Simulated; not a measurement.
# Sr4Cr2N6, r2SCAN: a self-consistent calculation at fixed positions

Program: an electronic-structure code (development build), plane waves with its own PAW datasets. The cell matches entry 7012865 of the Crystallography Open Database, at 0.981 times its volume per atom.

## Input

Lengths are in Å, energies in eV and positions fractional. Keys for the starting density, mixing and convergence are left out.

```yaml
crystal:
  lattice:
    - [5.682077, 0.0, 0.0]
    - [2.552816, 5.336748, 0.0]
    - [2.476343, 0.99445, 6.05484]
  atoms:
    - { symbol: Sr, position: [0.34312, 0.05436, 0.80488] }
    - { symbol: Sr, position: [0.65688, 0.94564, 0.19512] }
    - { symbol: Sr, position: [0.08398, 0.68416, 0.67076] }
    - { symbol: Sr, position: [0.91602, 0.31584, 0.32924] }
    - { symbol: Cr, position: [0.35986, 0.55818, 0.18368] }
    - { symbol: Cr, position: [0.64014, 0.44182, 0.81632] }
    - { symbol: "N", position: [0.129, 0.8568, 0.2391] }
    - { symbol: "N", position: [0.871, 0.1432, 0.7609] }
    - { symbol: "N", position: [0.309, 0.4133, 0.9924] }
    - { symbol: "N", position: [0.691, 0.5867, 0.0076] }
    - { symbol: "N", position: [0.3997, 0.3369, 0.4122] }
    - { symbol: "N", position: [0.6003, 0.6631, 0.5878] }
kpoints:
  mp_grid: { grid: [4, 4, 3], shift: [0.0, 0.0, 0.0] }
magnetization:
  spin_polarized: false
scf:
  occupations: { method: fermi_dirac, width: 0.0806 }
  lower_state_search: "off"
hamiltonian:
  pseudopotentials: { kind: paw }
  xc: r2scan
basis:
  ecutwfc: 500
```

## Result

- Free energy: -23307.8850 eV per cell, -1942.3237 eV per atom (its zero depends on the PAW datasets)
- Energy extrapolated to zero smearing: -23307.8845 eV per cell
- Valence electrons: 98
- k-points at the start of the run: 26
- Spin: not polarised

Electrons near each atom are the smooth valence density's integral over a sphere (radii in Å: Sr 1.40, Cr 1.40, N 1.02). The spheres may overlap, only waves up to 11 Å⁻¹ are summed, and the values aren't ionic charges.

| Atom | Electrons |
|---|---|
| Sr 1 | 8.10 |
| Sr 2 | 8.10 |
| Sr 3 | 8.14 |
| Sr 4 | 8.14 |
| Cr 5 | 15.48 |
| Cr 6 | 15.48 |
| N 7 | 4.91 |
| N 8 | 4.91 |
| N 9 | 4.96 |
| N 10 | 4.96 |
| N 11 | 4.95 |
| N 12 | 4.95 |

Long-wave Fourier components of the smooth valence density, as its integral over the cell times exp(-iG·r), in electrons:

| h k l | d, Å | Re | Im |
|---|---|---|---|
| 0 0 1 | 6.055 | 9.81 | 0.00 |
| 0 1 0 | 5.266 | -21.3 | 0.00 |
| 1 0 0 | 4.912 | -14.7 | 0.00 |
| 1 1 1 | 4.591 | 14.4 | 0.00 |
| 1 0 1 | 4.494 | -18.8 | 0.00 |
| 1 1 0 | 4.493 | 17.1 | 0.00 |
| 0 1 1 | 4.337 | -0.91 | 0.00 |
| 0 1 -1 | 3.688 | -9.01 | 0.00 |
| 1 0 -1 | 3.372 | 0.08 | 0.00 |
| 1 1 2 | 3.164 | -2.76 | 0.00 |
| 1 -1 0 | 3.079 | 7.29 | 0.00 |
| 1 1 -1 | 3.069 | -6.38 | 0.00 |
| 0 0 2 | 3.027 | -21.7 | 0.00 |
| 1 0 2 | 2.986 | -8.32 | 0.00 |

This state isn't known to be the ground state.
